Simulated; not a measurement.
# Si2Ru3La, a composed functional: a self-consistent calculation at fixed positions

Program: an electronic-structure code (development build), plane waves with its own PAW datasets. The cell is a known structure type with other elements put in, at an estimated volume. It was generated, and needn't be a real material.

## Input

Lengths are in Å, energies in eV and positions fractional. Keys for the starting density, mixing and convergence are left out.

```yaml
crystal:
  lattice:
    - [3.029477, 5.247206, 0.0]
    - [-3.029477, 5.247206, 0.0]
    - [0.0, 0.0, 3.249459]
  atoms:
    - { symbol: Si, position: [0.3333, 0.3334, 0.0] }
    - { symbol: Si, position: [0.6666, 0.6667, 0.0] }
    - { symbol: Ru, position: [0.5, 0.5, 0.5] }
    - { symbol: Ru, position: [0.5, 0.0, 0.5] }
    - { symbol: Ru, position: [0.0, 0.5, 0.5] }
    - { symbol: La, position: [0.0, 0.0, 0.0] }
kpoints:
  mp_grid: { grid: [2, 2, 4], shift: [0, 0, 0] }
magnetization:
  spin_polarized: false
scf:
  occupations: { method: fermi_dirac, width: 0.0267 }
hamiltonian:
  pseudopotentials: { kind: paw }
  xc:
    exchange: pbe
    correlation: pbe
    exx: { coeff: 0.499, omega: 0.107 }
basis:
  ecutwfc: 420
```

## Result

The hybrid ran on the mesh above. Its free energy and density were then corrected to a 4×4×6 mesh, by adding the change that a PBE run showed between the two meshes.

- Free energy: -25185.4814 eV per cell, -4197.5802 eV per atom (its zero depends on the PAW datasets)
- Valence electrons: 67
- k-points at the start of the run: 9
- Spin: not polarised

Electrons near each atom are the smooth valence density's integral over a sphere (radii in Å: Si 1.40, Ru 1.40, La 1.40). The spheres may overlap, only waves up to 11 Å⁻¹ are summed, and the values aren't ionic charges.

| Atom | Electrons |
|---|---|
| Si 1 | 4.09 |
| Si 2 | 4.09 |
| Ru 3 | 15.40 |
| Ru 4 | 15.41 |
| Ru 5 | 15.41 |
| La 6 | 8.06 |

Long-wave Fourier components of the smooth valence density, as its integral over the cell times exp(-iG·r), in electrons:

| h k l | d, Å | Re | Im |
|---|---|---|---|
| 0 1 0 | 5.247 | -8.62 | 0.00 |
| 1 0 0 | 5.247 | -8.62 | 0.00 |
| 1 1 0 | 5.247 | -8.61 | 0.00 |
| 0 0 1 | 3.249 | -24.1 | 0.00 |
| 1 -1 0 | 3.030 | -3.92 | 0.00 |
| 1 2 0 | 3.030 | -3.89 | 0.00 |
| 2 1 0 | 3.030 | -3.89 | 0.00 |
| 0 1 1 | 2.763 | 11.5 | 0.00 |
| 0 1 -1 | 2.763 | 11.5 | 0.00 |
| 1 0 1 | 2.763 | 11.5 | 0.00 |
| 1 0 -1 | 2.763 | 11.5 | 0.00 |
| 1 1 1 | 2.763 | 11.5 | 0.00 |
| 1 1 -1 | 2.763 | 11.5 | 0.00 |
| 0 2 0 | 2.624 | 27.4 | 0.00 |

This state isn't known to be the ground state.
